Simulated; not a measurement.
# SrPdSn3, a composed functional: a self-consistent calculation at fixed positions

Program: an electronic-structure code (development build), plane waves with its own PAW datasets. The cell is strained, with displaced atoms. It was generated, and needn't be a real material.

## Input

Lengths are in Å, energies in eV and positions fractional. Keys for the starting density, mixing and convergence are left out.

```yaml
crystal:
  lattice:
    - [0.001759, 5.003469, -0.046513]
    - [4.58006, 0.001759, -0.101578]
    - [2.409983, 2.557138, -6.121224]
  atoms:
    - { symbol: Sr, position: [0.991913, 0.071457, 0.009266] }
    - { symbol: Pd, position: [0.709913, 0.692504, 0.713124], spin: 1.0 }
    - { symbol: Sn, position: [0.75428, 0.217873, 0.490088] }
    - { symbol: Sn, position: [0.217085, 0.706771, 0.564348] }
    - { symbol: Sn, position: [0.452762, 0.392948, 0.190147] }
kpoints:
  mp_grid: { grid: [2, 3, 2], shift: [0, 0, 0] }
magnetization:
  spin_polarized: true
scf:
  occupations: { method: fermi_dirac }
hamiltonian:
  pseudopotentials: { kind: paw }
  xc:
    exchange: pbe
    correlation: pbe
    exx: { coeff: 0.5, omega: 0.335 }
basis:
  ecutwfc: 420
```

## Result

The hybrid ran on the mesh above. Its free energy and density were then corrected to a 4×4×3 mesh, by adding the change that a PBE run showed between the two meshes.

- Free energy: -28626.2563 eV per cell, -5725.2513 eV per atom (its zero depends on the PAW datasets)
- Valence electrons: 70
- k-points at the start of the run: 8
- Spin: collinear, with every site's spin moment under 0.01 μB

Electrons near each atom are the smooth valence density's integral over a sphere (radii in Å: Sr 1.40, Pd 1.40, Sn 1.40). The spheres may overlap, only waves up to 11 Å⁻¹ are summed, and the values aren't ionic charges.

| Atom | Electrons |
|---|---|
| Sr 1 | 7.98 |
| Pd 2 | 17.67 |
| Sn 3 | 12.34 |
| Sn 4 | 12.30 |
| Sn 5 | 12.23 |

Long-wave Fourier components of the smooth valence density, as its integral over the cell times exp(-iG·r), in electrons:

| h k l | d, Å | Re | Im |
|---|---|---|---|
| 0 0 1 | 6.042 | -14.4 | 8.04 |
| 1 0 1 | 4.653 | -10.8 | 1.31 |
| 1 0 0 | 4.593 | -4.86 | 11.9 |
| 0 1 1 | 4.341 | -19.7 | -6.32 |
| 0 1 0 | 4.222 | -8.26 | 4.10 |
| 1 1 1 | 3.377 | 5.25 | -15.6 |
| 1 -1 0 | 3.377 | 7.88 | 0.44 |
| 1 0 2 | 3.166 | 11.5 | -0.69 |
| 1 0 -1 | 3.110 | 10.6 | -9.13 |
| 0 1 2 | 3.089 | 21.0 | -3.12 |
| 0 0 2 | 3.021 | 1.74 | -16.3 |
| 1 1 2 | 3.004 | 26.3 | -0.26 |
| 1 -1 -1 | 2.971 | 20.7 | -2.34 |
| 0 1 -1 | 2.963 | 22.0 | -6.36 |

This state isn't known to be the ground state.
